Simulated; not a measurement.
# Li4Fe2Sn2O8, r2SCAN: a self-consistent calculation at fixed positions

Program: an electronic-structure code (development build), plane waves with its own PAW datasets. The cell is a known structure type with other elements put in, at an estimated volume. It was generated, and needn't be a real material.

## Input

Lengths are in Å, energies in eV and positions fractional. Keys for the starting density, mixing and convergence are left out.

```yaml
crystal:
  lattice:
    - [6.6224241, 0.0, 0.0]
    - [0.0, 5.64532461, 0.0]
    - [0.0, 0.0, 5.24520893]
  atoms:
    - { symbol: Li, position: [0.24615, 0.33081, 0.00692] }
    - { symbol: Li, position: [0.25385, 0.66919, 0.50692] }
    - { symbol: Li, position: [0.75385, 0.33081, 0.00692] }
    - { symbol: Li, position: [0.74615, 0.66919, 0.50692] }
    - { symbol: Fe, position: [0.5, 0.82806, 0.99801] }
    - { symbol: Fe, position: [0.0, 0.17194, 0.49801] }
    - { symbol: Sn, position: [0.0, 0.83175, 0.00943] }
    - { symbol: Sn, position: [0.5, 0.16825, 0.50943] }
    - { symbol: O, position: [0.21837, 0.68523, 0.89528] }
    - { symbol: O, position: [0.28163, 0.31477, 0.39528] }
    - { symbol: O, position: [0.78163, 0.68523, 0.89528] }
    - { symbol: O, position: [0.71837, 0.31477, 0.39528] }
    - { symbol: O, position: [0.0, 0.12537, 0.92156] }
    - { symbol: O, position: [0.5, 0.87463, 0.42156] }
    - { symbol: O, position: [0.5, 0.17326, 0.84733] }
    - { symbol: O, position: [0.0, 0.82674, 0.34733] }
kpoints:
  mp_grid: { grid: [3, 3, 4], shift: [0.0, 0.0, 0.5] }
magnetization:
  spin_polarized: false
scf:
  occupations: { method: fermi_dirac }
  lower_state_search: "off"
hamiltonian:
  pseudopotentials: { kind: paw }
  xc: r2scan
basis:
  ecutwfc: 500
```

## Result

- Free energy: -26412.8993 eV per cell, -1650.8062 eV per atom (its zero depends on the PAW datasets)
- Energy extrapolated to zero smearing: -26412.8585 eV per cell
- Valence electrons: 120
- k-points at the start of the run: 8
- Spin: not polarised

Electrons near each atom are the smooth valence density's integral over a sphere (radii in Å: Li 1.40, Fe 1.40, Sn 1.40, O 0.95). The spheres may overlap, only waves up to 11 Å⁻¹ are summed, and the values aren't ionic charges.

| Atom | Electrons |
|---|---|
| Li 1 | 3.15 |
| Li 2 | 3.15 |
| Li 3 | 3.15 |
| Li 4 | 3.15 |
| Fe 5 | 15.22 |
| Fe 6 | 15.22 |
| Sn 7 | 14.65 |
| Sn 8 | 14.65 |
| O 9 | 5.85 |
| O 10 | 5.85 |
| O 11 | 5.85 |
| O 12 | 5.85 |
| O 13 | 5.88 |
| O 14 | 5.88 |
| O 15 | 5.85 |
| O 16 | 5.85 |

Long-wave Fourier components of the smooth valence density, as its integral over the cell times exp(-iG·r), in electrons:

| h k l | d, Å | Re | Im |
|---|---|---|---|
| 0 1 0 | 5.645 | 24.2 | 0.00 |
| 1 1 0 | 4.296 | 0.00 | 0.12 |
| 1 -1 0 | 4.296 | 0.00 | -0.12 |
| 1 0 1 | 4.112 | 0.61 | -2.56 |
| 1 0 -1 | 4.112 | 0.61 | 2.56 |
| 0 1 1 | 3.843 | -0.19 | 34.9 |
| 0 1 -1 | 3.843 | 0.19 | 34.9 |
| 1 1 1 | 3.324 | -0.63 | -1.99 |
| 1 1 -1 | 3.324 | -0.63 | 1.99 |
| 1 -1 1 | 3.324 | -0.63 | -1.99 |
| 1 -1 -1 | 3.324 | -0.63 | 1.99 |
| 2 0 0 | 3.311 | 34.6 | 0.00 |
| 2 1 0 | 2.856 | 38.6 | 0.00 |
| 2 -1 0 | 2.856 | 38.6 | 0.00 |

This state isn't known to be the ground state.
